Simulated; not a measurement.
# Mn, a composed functional: a self-consistent calculation at fixed positions

Program: an electronic-structure code (development build), plane waves with its own PAW datasets. The system is an isolated atom, molecule or cluster in a periodic box.

## Input

Lengths are in Å, energies in eV and positions fractional. Keys for the starting density, mixing and convergence are left out.

```yaml
crystal:
  lattice:
    - [9.549666, 0.0, 0.0]
    - [0.0, 9.341339, 0.0]
    - [0.0, 0.0, 8.404088]
  atoms:
    - { symbol: Mn, position: [0.810952, 0.534219, 0.495715] }
kpoints:
  mp_grid: { grid: [1, 1, 1], shift: [0.0, 0.0, 0.0] }
magnetization:
  spin_polarized: false
scf:
  occupations: { method: fermi_dirac }
  lower_state_search: "off"
hamiltonian:
  pseudopotentials: { kind: paw }
  xc: { exchange: rpw86, correlation: pbe }
basis:
  ecutwfc: 420
```

## Result

- Free energy: -3915.5189 eV per cell, -3915.5189 eV per atom (its zero depends on the PAW datasets)
- Energy extrapolated to zero smearing: -3915.1145 eV per cell
- Valence electrons: 15
- k-points at the start of the run: 1
- Spin: not polarised

Electrons near each atom are the smooth valence density's integral over a sphere (radii in Å: Mn 1.40). The spheres may overlap, only waves up to 11 Å⁻¹ are summed, and the values aren't ionic charges.

| Atom | Electrons |
|---|---|
| Mn 1 | 13.68 |

Long-wave Fourier components of the smooth valence density, as its integral over the cell times exp(-iG·r), in electrons:

| h k l | d, Å | Re | Im |
|---|---|---|---|
| 1 0 0 | 9.550 | 5.34 | 13.3 |
| 0 1 0 | 9.341 | -13.9 | 3.04 |
| 0 0 1 | 8.404 | -14.1 | -0.38 |
| 1 1 0 | 6.678 | -7.67 | -11.3 |
| 1 -1 0 | 6.678 | -2.28 | -13.4 |
| 1 0 1 | 6.309 | -4.70 | -12.6 |
| 1 0 -1 | 6.309 | -5.37 | -12.4 |
| 0 1 1 | 6.248 | 13.2 | -2.52 |
| 0 1 -1 | 6.248 | 13.1 | -3.23 |
| 1 1 1 | 5.228 | 6.99 | 10.9 |
| 1 1 -1 | 5.228 | 7.56 | 10.5 |
| 1 -1 1 | 5.228 | 1.82 | 12.8 |
| 1 -1 -1 | 5.228 | 2.50 | 12.7 |
| 2 0 0 | 4.775 | -9.09 | 8.75 |

This state isn't known to be the ground state.
